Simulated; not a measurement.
# F3S2Sn2, r2SCANh: a self-consistent calculation at fixed positions

Program: an electronic-structure code (development build), plane waves with its own PAW datasets. The cell is a known structure type with other elements put in, then strained and with its atoms displaced. It was generated, and needn't be a real material.

## Input

Lengths are in Å, energies in eV and positions fractional. Keys for the starting density, mixing and convergence are left out.

```yaml
crystal:
  lattice:
    - [2.65962, 4.758041, 0.057693]
    - [-2.656169, 4.756048, 0.026353]
    - [0.024447, -3.131726, 4.331185]
  atoms:
    - { symbol: F, position: [0.983781, 0.982539, 0.455793] }
    - { symbol: F, position: [0.515926, 0.033696, 0.492405] }
    - { symbol: F, position: [0.014072, 0.464897, 0.507302] }
    - { symbol: S, position: [0.265668, 0.289601, 0.8697] }
    - { symbol: S, position: [0.693644, 0.701085, 0.104751] }
    - { symbol: Sn, position: [0.495686, 0.483063, 0.478146] }
    - { symbol: Sn, position: [0.025523, 0.051379, 0.002954] }
kpoints:
  mp_grid: { grid: [2, 3, 3], shift: [0, 0, 0] }
magnetization:
  spin_polarized: false
scf:
  occupations: { method: cold, width: 0.0643 }
hamiltonian:
  pseudopotentials: { kind: paw }
  xc: r2scanh
basis:
  ecutwfc: 500
```

## Result

The hybrid ran on the mesh above. Its free energy and density were then corrected to a 4×4×4 mesh, by adding the change that an r2SCAN run showed between the two meshes.

- Free energy: -16312.9237 eV per cell, -2330.4177 eV per atom (its zero depends on the PAW datasets)
- Valence electrons: 61
- k-points at the start of the run: 10
- Spin: not polarised

Electrons near each atom are the smooth valence density's integral over a sphere (radii in Å: F 0.96, S 1.32, Sn 1.40). The spheres may overlap, only waves up to 11 Å⁻¹ are summed, and the values aren't ionic charges.

| Atom | Electrons |
|---|---|
| F 1 | 6.70 |
| F 2 | 6.71 |
| F 3 | 6.70 |
| S 4 | 5.12 |
| S 5 | 5.08 |
| Sn 6 | 11.88 |
| Sn 7 | 11.92 |

Long-wave Fourier components of the smooth valence density, as its integral over the cell times exp(-iG·r), in electrons:

| h k l | d, Å | Re | Im |
|---|---|---|---|
| 1 1 -1 | 4.444 | 2.05 | -5.48 |
| 1 0 0 | 4.400 | 4.28 | -1.45 |
| 0 1 0 | 4.370 | 3.56 | -6.38 |
| 0 0 1 | 4.359 | -12.1 | -2.81 |
| 1 1 0 | 3.879 | 6.09 | -1.84 |
| 0 1 -1 | 3.786 | 6.67 | 1.24 |
| 1 0 -1 | 3.751 | 7.14 | -2.20 |
| 2 1 -1 | 2.724 | 12.8 | -0.67 |
| 1 2 -1 | 2.723 | 11.1 | -8.99 |
| 1 0 1 | 2.697 | 11.5 | -1.30 |
| 1 1 -2 | 2.672 | 10.3 | -4.96 |
| 0 1 1 | 2.670 | 10.7 | -0.60 |
| 1 -1 0 | 2.658 | 13.6 | 1.87 |
| 2 2 -1 | 2.347 | -15.9 | -5.27 |

This state isn't known to be the ground state.
